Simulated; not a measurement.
# GdB2Pd2, PBE: a self-consistent calculation at fixed positions

Program: an electronic-structure code (development build), plane waves with its own PAW datasets. The cell is disordered. It was generated, and needn't be a real material.

## Input

Lengths are in Å, energies in eV and positions fractional. Keys for the starting density, mixing and convergence are left out.

```yaml
crystal:
  lattice:
    - [4.041945, 0.295082, 0.352868]
    - [0.39472, 3.863552, -0.198903]
    - [-0.670137, 0.442282, 4.319311]
  atoms:
    - { symbol: Gd, position: [0.284234, 0.023492, 0.745386] }
    - { symbol: B, position: [0.781471, 0.622954, 0.968135] }
    - { symbol: B, position: [0.61008, 0.471869, 0.588464] }
    - { symbol: Pd, position: [0.266047, 0.509137, 0.198508] }
    - { symbol: Pd, position: [0.825674, 0.151263, 0.24098] }
kpoints:
  mp_grid: { grid: [5, 5, 4], shift: [0.5, 0.5, 0.5] }
magnetization:
  spin_polarized: false
scf:
  occupations: { method: fermi_dirac }
  lower_state_search: "off"
hamiltonian:
  pseudopotentials: { kind: paw }
  xc: pbe
basis:
  ecutwfc: 420
```

## Result

- Free energy: -23582.2584 eV per cell, -4716.4517 eV per atom (its zero depends on the PAW datasets)
- Energy extrapolated to zero smearing: -23581.8707 eV per cell
- Valence electrons: 60
- k-points at the start of the run: 50
- Spin: not polarised

Electrons near each atom are the smooth valence density's integral over a sphere (radii in Å: Gd 1.40, B 1.15, Pd 1.40). The spheres may overlap, only waves up to 11 Å⁻¹ are summed, and the values aren't ionic charges.

| Atom | Electrons |
|---|---|
| Gd 1 | 16.13 |
| B 2 | 2.87 |
| B 3 | 2.85 |
| Pd 4 | 17.80 |
| Pd 5 | 17.74 |

Long-wave Fourier components of the smooth valence density, as its integral over the cell times exp(-iG·r), in electrons:

| h k l | d, Å | Re | Im |
|---|---|---|---|
| 0 0 1 | 4.381 | 5.30 | -13.1 |
| 1 0 0 | 4.001 | 1.05 | -11.0 |
| 0 1 0 | 3.829 | 3.63 | -11.2 |
| 1 0 -1 | 3.056 | -7.80 | 4.87 |
| 1 1 0 | 3.038 | 9.71 | 1.88 |
| 0 1 1 | 2.950 | -10.6 | 14.4 |
| 1 0 1 | 2.862 | 9.61 | -8.88 |
| 0 1 -1 | 2.821 | 3.78 | -12.3 |
| 1 -1 0 | 2.557 | -3.61 | 8.47 |
| 1 1 -1 | 2.513 | -19.6 | 17.3 |
| 1 1 1 | 2.480 | 18.6 | -10.7 |
| 1 -1 -1 | 2.281 | -24.5 | -0.20 |
| 0 0 2 | 2.191 | -21.6 | -6.76 |
| 1 -1 1 | 2.142 | 22.4 | 6.34 |

This state isn't known to be the ground state.
